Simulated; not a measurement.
# BaY2NiO5, PBE +U: a self-consistent calculation at fixed positions

Program: an electronic-structure code (development build), plane waves with its own PAW datasets. The cell is strained, with displaced atoms. It was generated, and needn't be a real material.

## Input

Lengths are in Å, energies in eV and positions fractional. Keys for the starting density, mixing and convergence are left out.

```yaml
crystal:
  lattice:
    - [0.04014, 5.803505, 0.057605]
    - [3.725702, 0.026205, 0.081704]
    - [1.75993, 2.858245, -5.829711]
  atoms:
    - { symbol: Ba, position: [0.508825, 0.988765, 0.005174] }
    - { symbol: "Y", position: [0.245502, 0.191438, 0.582452] }
    - { symbol: "Y", position: [0.817965, 0.684964, 0.38319] }
    - { symbol: Ni, position: [0.992079, 0.50989, 0.00671] }
    - { symbol: O, position: [0.400913, 0.650769, 0.722117] }
    - { symbol: O, position: [0.892233, 0.660203, 0.679083] }
    - { symbol: O, position: [0.609955, 0.363916, 0.288338] }
    - { symbol: O, position: [0.089992, 0.365464, 0.300515] }
    - { symbol: O, position: [0.055042, 0.996543, 0.980729] }
kpoints:
  mp_grid: { grid: [4, 5, 3], shift: [0.0, 0.0, 0.0] }
magnetization:
  spin_polarized: true
scf:
  occupations: { method: fermi_dirac }
hamiltonian:
  pseudopotentials: { kind: paw }
  xc: pbe
  hubbard:
    projectors: all-electron-ortho-atomic
    sites: [{ species: Ni, l: d, u_eff: 4.59 }]
basis:
  ecutwfc: 420
```

## Result

- Free energy: -22332.4206 eV per cell, -2481.3801 eV per atom (its zero depends on the PAW datasets)
- Energy extrapolated to zero smearing: -22332.4206 eV per cell
- Valence electrons: 80
- k-points at the start of the run: 31
- Spin: collinear
- Total spin moment of the cell: about 2.0 μB

Electrons near each atom are the smooth valence density's integral over a sphere (radii in Å: Ba 1.40, Y 1.40, Ni 1.38, O 0.95). The spheres may overlap, only waves up to 11 Å⁻¹ are summed, and the values aren't ionic charges. The spin moments are the program's own, from other spheres that don't overlap.

| Atom | Electrons | Spin moment, μB |
|---|---|---|
| Ba 1 | 7.37 | 0.00 |
| Y 2 | 8.96 | 0.00 |
| Y 3 | 9.48 | 0.00 |
| Ni 4 | 17.87 | 1.54 |
| O 5 | 5.62 | 0.07 |
| O 6 | 5.60 | 0.07 |
| O 7 | 5.74 | 0.05 |
| O 8 | 5.74 | 0.06 |
| O 9 | 5.78 | 0.06 |

Eigenvalues of the Hubbard occupation matrices (spin up; spin down):

- Ni 4 3d: 0.98 0.99 0.99 1.00 1.00; 0.14 0.23 0.98 0.99 0.99

Long-wave Fourier components of the smooth valence density, as its integral over the cell times exp(-iG·r), in electrons:

| h k l | d, Å | Re | Im |
|---|---|---|---|
| 0 0 1 | 5.894 | 8.77 | -1.88 |
| 1 0 0 | 5.246 | 18.6 | -0.59 |
| 1 0 1 | 5.167 | 20.2 | -2.89 |
| 0 1 0 | 3.594 | -17.4 | 2.12 |
| 0 1 1 | 3.507 | -9.82 | 6.48 |
| 1 0 -1 | 3.283 | 3.89 | 1.83 |
| 1 0 2 | 3.225 | 7.69 | -1.41 |
| 1 1 1 | 3.153 | -1.95 | 2.87 |
| 1 -1 0 | 3.115 | -3.97 | -8.72 |
| 0 0 2 | 2.947 | 9.42 | 0.15 |
| 2 0 1 | 2.901 | 12.1 | -5.64 |
| 1 1 0 | 2.835 | -21.5 | -3.57 |
| 1 -1 1 | 2.783 | -20.3 | 4.41 |
| 0 1 -1 | 2.762 | 5.08 | -2.80 |

This state isn't known to be the ground state.
